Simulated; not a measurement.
# Pb2I2F2Au, a composed functional: a self-consistent calculation at fixed positions

Program: an electronic-structure code (development build), plane waves with its own PAW datasets. The cell is a crystal's, with a point defect. It was generated, and needn't be a real material.

## Input

Lengths are in Å, energies in eV and positions fractional. Keys for the starting density, mixing and convergence are left out.

```yaml
crystal:
  lattice:
    - [4.326621, 0.016537, -0.078361]
    - [0.016537, 4.396101, 0.103021]
    - [-0.162735, 0.213949, 9.400744]
  atoms:
    - { symbol: Pb, position: [0.257263, 0.242945, 0.166573] }
    - { symbol: Pb, position: [0.753494, 0.75091, 0.83602] }
    - { symbol: I, position: [0.246378, 0.257773, 0.670016] }
    - { symbol: I, position: [0.745023, 0.764292, 0.339299] }
    - { symbol: F, position: [0.748578, 0.245181, 0.998764] }
    - { symbol: F, position: [0.262632, 0.745832, 0.002232] }
    - { symbol: Au, position: [0.728531, 0.216397, 0.486754] }
kpoints:
  mp_grid: { grid: [3, 3, 1], shift: [0, 0, 0] }
magnetization:
  spin_polarized: false
scf:
  occupations: { method: methfessel_paxton, width: 0.0111 }
hamiltonian:
  pseudopotentials: { kind: paw }
  xc:
    exchange: pbe
    correlation: pbe
    exx: { coeff: 0.252, omega: 0.25 }
total_charge: 1
basis:
  ecutwfc: 420
```

## Result

The hybrid ran on the mesh above. Its free energy and density were then corrected to a 4×4×2 mesh, by adding the change that a PBE run showed between the two meshes.

- Free energy: -53634.5656 eV per cell, -7662.0808 eV per atom (its zero depends on the PAW datasets)
- Valence electrons: 94
- k-points at the start of the run: 5
- Spin: not polarised

Electrons near each atom are the smooth valence density's integral over a sphere (radii in Å: Pb 1.40, I 1.40, F 0.96, Au 1.40). The spheres may overlap, only waves up to 11 Å⁻¹ are summed, and the values aren't ionic charges.

| Atom | Electrons |
|---|---|
| Pb 1 | 11.60 |
| Pb 2 | 11.60 |
| I 3 | 15.08 |
| I 4 | 15.17 |
| F 5 | 6.66 |
| F 6 | 6.66 |
| Au 7 | 17.93 |

Long-wave Fourier components of the smooth valence density, as its integral over the cell times exp(-iG·r), in electrons:

| h k l | d, Å | Re | Im |
|---|---|---|---|
| 0 0 1 | 9.389 | -7.33 | -1.15 |
| 0 0 2 | 4.694 | 5.10 | 3.41 |
| 0 1 0 | 4.393 | 4.24 | -14.6 |
| 1 0 0 | 4.324 | -2.92 | 14.6 |
| 0 1 1 | 4.051 | 1.12 | 11.5 |
| 1 0 -1 | 3.982 | -4.95 | -15.8 |
| 0 1 -1 | 3.910 | -7.15 | 15.3 |
| 1 0 1 | 3.876 | 7.52 | -13.0 |
| 0 1 2 | 3.284 | -28.3 | -9.36 |
| 1 0 -2 | 3.239 | 32.9 | 13.9 |
| 0 1 -2 | 3.136 | 31.6 | -11.9 |
| 0 0 3 | 3.130 | 4.91 | -4.60 |
| 1 0 2 | 3.126 | -35.9 | 12.9 |
| 1 1 0 | 3.095 | -13.4 | 5.15 |

This state isn't known to be the ground state.
